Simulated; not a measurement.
# Ba2Si2Zn2Te4Lu4, r2SCAN: a self-consistent calculation at fixed positions

Program: an electronic-structure code (development build), plane waves with its own PAW datasets. The cell is a stack of two films. It was generated, and needn't be a real material.

## Input

Lengths are in Å, energies in eV and positions fractional. Keys for the starting density, mixing and convergence are left out.

```yaml
crystal:
  lattice:
    - [4.312464, -0.002432, 0.004223]
    - [2.158336, -3.735007, 0.001038]
    - [0.023609, 0.006933, 23.992869]
  atoms:
    - { symbol: Ba, position: [0.89075, 0.160839, 0.254782] }
    - { symbol: Ba, position: [0.933373, 0.117644, 0.051405] }
    - { symbol: Si, position: [0.274448, 0.573779, 0.368646] }
    - { symbol: Si, position: [0.582472, 0.780093, 0.163078] }
    - { symbol: Zn, position: [0.257585, 0.505262, 0.156054] }
    - { symbol: Zn, position: [0.586736, 0.877235, 0.358936] }
    - { symbol: Te, position: [0.533627, 0.699577, 0.470941] }
    - { symbol: Te, position: [0.922556, 0.080196, 0.593994] }
    - { symbol: Te, position: [0.219069, 0.396925, 0.744111] }
    - { symbol: Te, position: [0.544211, 0.754448, 0.881596] }
    - { symbol: Lu, position: [0.246216, 0.373842, 0.522933] }
    - { symbol: Lu, position: [0.539843, 0.703551, 0.670198] }
    - { symbol: Lu, position: [0.848496, 0.007073, 0.804215] }
    - { symbol: Lu, position: [0.12161, 0.44553, 0.938394] }
kpoints:
  mp_grid: { grid: [5, 5, 1], shift: [0.5, 0.5, 0.0] }
magnetization:
  spin_polarized: false
scf:
  occupations: { method: fermi_dirac }
  lower_state_search: "off"
hamiltonian:
  pseudopotentials: { kind: paw }
  xc: r2scan
basis:
  ecutwfc: 500
```

## Result

- Free energy: -106819.4406 eV per cell, -7629.9600 eV per atom (its zero depends on the PAW datasets)
- Energy extrapolated to zero smearing: -106819.2972 eV per cell
- Valence electrons: 216
- k-points at the start of the run: 13
- Spin: not polarised

Electrons near each atom are the smooth valence density's integral over a sphere (radii in Å: Ba 1.40, Si 1.40, Zn 1.40, Te 1.40, Lu 1.40). The spheres may overlap, only waves up to 11 Å⁻¹ are summed, and the values aren't ionic charges.

| Atom | Electrons |
|---|---|
| Ba 1 | 7.39 |
| Ba 2 | 7.38 |
| Si 3 | 3.18 |
| Si 4 | 3.32 |
| Zn 5 | 11.42 |
| Zn 6 | 11.38 |
| Te 7 | 14.39 |
| Te 8 | 14.33 |
| Te 9 | 14.41 |
| Te 10 | 14.44 |
| Lu 11 | 23.03 |
| Lu 12 | 22.82 |
| Lu 13 | 23.00 |
| Lu 14 | 22.99 |

Long-wave Fourier components of the smooth valence density, as its integral over the cell times exp(-iG·r), in electrons:

| h k l | d, Å | Re | Im |
|---|---|---|---|
| 0 0 1 | 23.993 | -15.4 | 52.2 |
| 0 0 2 | 11.996 | 4.23 | 6.42 |
| 0 0 3 | 7.998 | -21.9 | 12.8 |
| 0 0 4 | 5.998 | 1.81 | 9.85 |
| 0 0 5 | 4.799 | -17.1 | 23.9 |
| 0 0 6 | 3.999 | 18.5 | 5.63 |
| 1 1 0 | 3.736 | -17.7 | 6.81 |
| 0 1 0 | 3.734 | -17.9 | 9.26 |
| 1 0 0 | 3.733 | -5.02 | -12.6 |
| 1 1 1 | 3.693 | -2.88 | 14.4 |
| 1 1 -1 | 3.691 | -1.91 | 15.6 |
| 0 1 -1 | 3.690 | 0.87 | -7.01 |
| 1 0 1 | 3.689 | 21.9 | 5.73 |
| 0 1 1 | 3.689 | -7.97 | -3.70 |

This state isn't known to be the ground state.
